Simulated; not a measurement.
# CrO3Ca2, CAM-B3LYP: a self-consistent calculation at fixed positions

Program: an electronic-structure code (development build), plane waves with its own PAW datasets. The cell is a known structure type with other elements put in, at an estimated volume. It was generated, and needn't be a real material.

## Input

Lengths are in Å, energies in eV and positions fractional. Keys for the starting density, mixing and convergence are left out.

```yaml
crystal:
  lattice:
    - [2.463088, 2.322607, 0.0]
    - [2.463088, -2.322607, 0.0]
    - [1.564679, 0.0, -10.939262]
  atoms:
    - { symbol: Cr, position: [0.702, 0.702, 0.495], spin: 3.0 }
    - { symbol: O, position: [0.183, 0.183, 0.503], spin: 0.0 }
    - { symbol: O, position: [0.837, 0.837, 0.323], spin: 0.0 }
    - { symbol: Ca, position: [0.312, 0.312, 0.273], spin: 0.0 }
    - { symbol: Ca, position: [0.182, 0.182, 0.719], spin: 0.0 }
    - { symbol: O, position: [0.718, 0.718, 0.662], spin: 0.0 }
kpoints:
  mp_grid: { grid: [3, 3, 1], shift: [0, 0, 0] }
magnetization:
  spin_polarized: true
scf:
  occupations: { method: methfessel_paxton, width: 0.0199 }
  lower_state_search: full
hamiltonian:
  pseudopotentials: { kind: paw }
  xc: cam_b3lyp
basis:
  ecutwfc: 420
```

## Result

The hybrid ran on the mesh above. Its free energy and density were then corrected to a 5×5×2 mesh, by adding the change that a BLYP run showed between the two meshes.

- Free energy: -8743.2889 eV per cell, -1457.2148 eV per atom (its zero depends on the PAW datasets)
- Valence electrons: 52
- Spin: collinear
- Total spin moment of the cell: about 3.6 μB

Electrons near each atom are the smooth valence density's integral over a sphere (radii in Å: Cr 1.40, O 0.95, Ca 1.40). The spheres may overlap, only waves up to 11 Å⁻¹ are summed, and the values aren't ionic charges. The spin moments are the program's own, from other spheres that don't overlap.

| Atom | Electrons | Spin moment, μB |
|---|---|---|
| Cr 1 | 13.49 | 2.74 |
| O 2 | 5.61 | -0.11 |
| O 3 | 5.73 | 0.03 |
| Ca 4 | 8.46 | 0.01 |
| Ca 5 | 8.46 | 0.01 |
| O 6 | 5.75 | 0.03 |

Long-wave Fourier components of the smooth valence density, as its integral over the cell times exp(-iG·r), in electrons:

| h k l | d, Å | Re | Im |
|---|---|---|---|
| 0 0 1 | 10.939 | -28.4 | -0.66 |
| 0 0 2 | 5.470 | -3.26 | -0.79 |
| 0 0 3 | 3.646 | 1.38 | 1.26 |
| 0 1 0 | 3.364 | 0.85 | 2.91 |
| 1 0 0 | 3.364 | 0.85 | 2.91 |
| 0 1 1 | 3.307 | 0.09 | -5.72 |
| 1 0 1 | 3.307 | 0.09 | -5.72 |
| 0 1 -1 | 3.130 | 0.26 | -8.78 |
| 1 0 -1 | 3.130 | 0.26 | -8.78 |
| 0 1 2 | 2.999 | -2.31 | 10.9 |
| 1 0 2 | 2.999 | -2.31 | 10.9 |
| 0 1 -2 | 2.748 | -1.72 | 8.38 |
| 1 0 -2 | 2.748 | -1.72 | 8.38 |
| 0 0 4 | 2.735 | 17.6 | 0.94 |

This state isn't known to be the ground state. A hybrid can settle in a wrong state on a partly filled d or f shell, so these values are doubtful.
